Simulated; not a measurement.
# CdC2Cl2, PBE: a self-consistent calculation at fixed positions

Program: an electronic-structure code (development build), plane waves with its own PAW datasets. The cell is a known structure type with other elements put in, then strained and with its atoms displaced. It was generated, and needn't be a real material.

## Input

Lengths are in Å, energies in eV and positions fractional. Keys for the starting density, mixing and convergence are left out.

```yaml
crystal:
  lattice:
    - [-3.920726, -0.039961, 0.019374]
    - [-0.061838, -4.151551, 4.094816]
    - [0.021821, 4.13788, 4.08096]
  atoms:
    - { symbol: Cd, position: [0.019259, 0.022063, 0.979602] }
    - { symbol: C, position: [0.992541, 0.771755, 0.229944] }
    - { symbol: C, position: [0.984189, 0.229306, 0.712946] }
    - { symbol: Cl, position: [0.52235, 0.218961, 0.215547] }
    - { symbol: Cl, position: [0.553804, 0.769602, 0.774487] }
kpoints:
  mp_grid: { grid: [5, 3, 3], shift: [0.5, 0.5, 0.5] }
magnetization:
  spin_polarized: false
scf:
  occupations: { method: fermi_dirac }
  lower_state_search: "off"
hamiltonian:
  pseudopotentials: { kind: paw }
  xc: pbe
basis:
  ecutwfc: 420
```

## Result

- Free energy: -10902.1872 eV per cell, -2180.4374 eV per atom (its zero depends on the PAW datasets)
- Energy extrapolated to zero smearing: -10902.0407 eV per cell
- Valence electrons: 42
- k-points at the start of the run: 23
- Spin: not polarised

Electrons near each atom are the smooth valence density's integral over a sphere (radii in Å: Cd 1.40, C 1.06, Cl 1.28). The spheres may overlap, only waves up to 11 Å⁻¹ are summed, and the values aren't ionic charges.

| Atom | Electrons |
|---|---|
| Cd 1 | 19.08 |
| C 2 | 3.03 |
| C 3 | 3.11 |
| Cl 4 | 6.08 |
| Cl 5 | 6.06 |

Long-wave Fourier components of the smooth valence density, as its integral over the cell times exp(-iG·r), in electrons:

| h k l | d, Å | Re | Im |
|---|---|---|---|
| 0 1 0 | 5.830 | 20.1 | -2.37 |
| 0 0 1 | 5.811 | 19.1 | 2.25 |
| 0 1 -1 | 4.144 | 19.5 | -3.12 |
| 0 1 1 | 4.088 | 12.2 | 0.23 |
| 1 0 0 | 3.920 | 11.8 | 0.78 |
| 1 1 0 | 3.285 | 12.4 | -3.24 |
| 1 0 -1 | 3.261 | 12.8 | -3.33 |
| 1 0 1 | 3.239 | 11.5 | 0.43 |
| 1 -1 0 | 3.221 | 14.0 | 0.39 |
| 0 2 0 | 2.915 | 2.50 | -4.04 |
| 0 0 2 | 2.905 | 2.92 | 1.56 |
| 1 1 -1 | 2.877 | 1.85 | -2.99 |
| 1 1 1 | 2.843 | 22.4 | -1.68 |
| 1 -1 1 | 2.819 | 2.91 | 2.39 |

This state isn't known to be the ground state.
